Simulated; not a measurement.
# Tl2Ba3Cl2O5, PBE: a self-consistent calculation at fixed positions

Program: an electronic-structure code (development build), plane waves with its own PAW datasets. The cell is a slab in vacuum. It was generated, and needn't be a real material.

## Input

Lengths are in Å, energies in eV and positions fractional. Keys for the starting density, mixing and convergence are left out.

```yaml
crystal:
  lattice:
    - [4.362238, 0.0, 0.0]
    - [0.001526, 4.338379, 0.0]
    - [0.0, 0.0, 27.82366348]
  atoms:
    - { symbol: Tl, position: [0.982316, 0.930376, 0.69450464] }
    - { symbol: Tl, position: [0.543502, 0.441873, 0.39158305] }
    - { symbol: Ba, position: [0.027884, 0.94318, 0.30549536] }
    - { symbol: Ba, position: [0.492714, 0.402594, 0.62077934] }
    - { symbol: Ba, position: [0.021424, 0.908838, 0.45836441] }
    - { symbol: Cl, position: [0.028031, 0.913904, 0.57369905] }
    - { symbol: Cl, position: [0.509623, 0.413287, 0.50360415] }
    - { symbol: O, position: [0.516251, 0.430887, 0.31127866] }
    - { symbol: O, position: [0.004758, 0.40485, 0.6891043] }
    - { symbol: O, position: [0.505128, 0.888445, 0.69175694] }
    - { symbol: O, position: [0.54668, 0.95805, 0.3954923] }
    - { symbol: O, position: [0.041355, 0.432102, 0.39340368] }
kpoints:
  mp_grid: { grid: [4, 4, 1], shift: [0.0, 0.0, 0.0] }
magnetization:
  spin_polarized: false
scf:
  occupations: { method: gaussian, width: 0.0627 }
  lower_state_search: "off"
hamiltonian:
  pseudopotentials: { kind: paw }
  xc: pbe
efield:
  axis: 3
  dipole_correction: true
basis:
  ecutwfc: 420
```

## Result

- Free energy: -45739.7493 eV per cell, -3811.6458 eV per atom (its zero depends on the PAW datasets)
- Energy extrapolated to zero smearing: -45739.7471 eV per cell
- Valence electrons: 100
- k-points at the start of the run: 10
- Spin: not polarised

Electrons near each atom are the smooth valence density's integral over a sphere (radii in Å: Tl 1.40, Ba 1.40, Cl 1.28, O 0.95). The spheres may overlap, only waves up to 11 Å⁻¹ are summed, and the values aren't ionic charges.

| Atom | Electrons |
|---|---|
| Tl 1 | 11.35 |
| Tl 2 | 11.46 |
| Ba 3 | 7.27 |
| Ba 4 | 7.33 |
| Ba 5 | 7.37 |
| Cl 6 | 6.22 |
| Cl 7 | 6.23 |
| O 8 | 5.50 |
| O 9 | 5.55 |
| O 10 | 5.54 |
| O 11 | 5.60 |
| O 12 | 5.59 |

Long-wave Fourier components of the smooth valence density, as its integral over the cell times exp(-iG·r), in electrons:

| h k l | d, Å | Re | Im |
|---|---|---|---|
| 0 0 1 | 27.824 | -63.7 | 0.47 |
| 0 0 2 | 13.912 | -4.83 | 7.55 |
| 0 0 3 | 9.275 | 36.0 | -18.5 |
| 0 0 4 | 6.956 | -15.6 | 18.4 |
| 0 0 5 | 5.565 | -10.3 | -3.16 |
| 0 0 6 | 4.637 | 4.76 | -14.0 |
| 1 0 0 | 4.362 | 0.08 | 1.64 |
| 0 1 0 | 4.338 | -0.09 | -0.40 |
| 1 0 1 | 4.310 | 3.82 | 9.77 |
| 1 0 -1 | 4.310 | 2.42 | -11.5 |
| 0 1 1 | 4.287 | -2.00 | 11.5 |
| 0 1 -1 | 4.287 | 8.05 | -8.26 |
| 1 0 2 | 4.162 | -8.47 | -10.8 |
| 1 0 -2 | 4.162 | -3.98 | 9.34 |

This state isn't known to be the ground state.
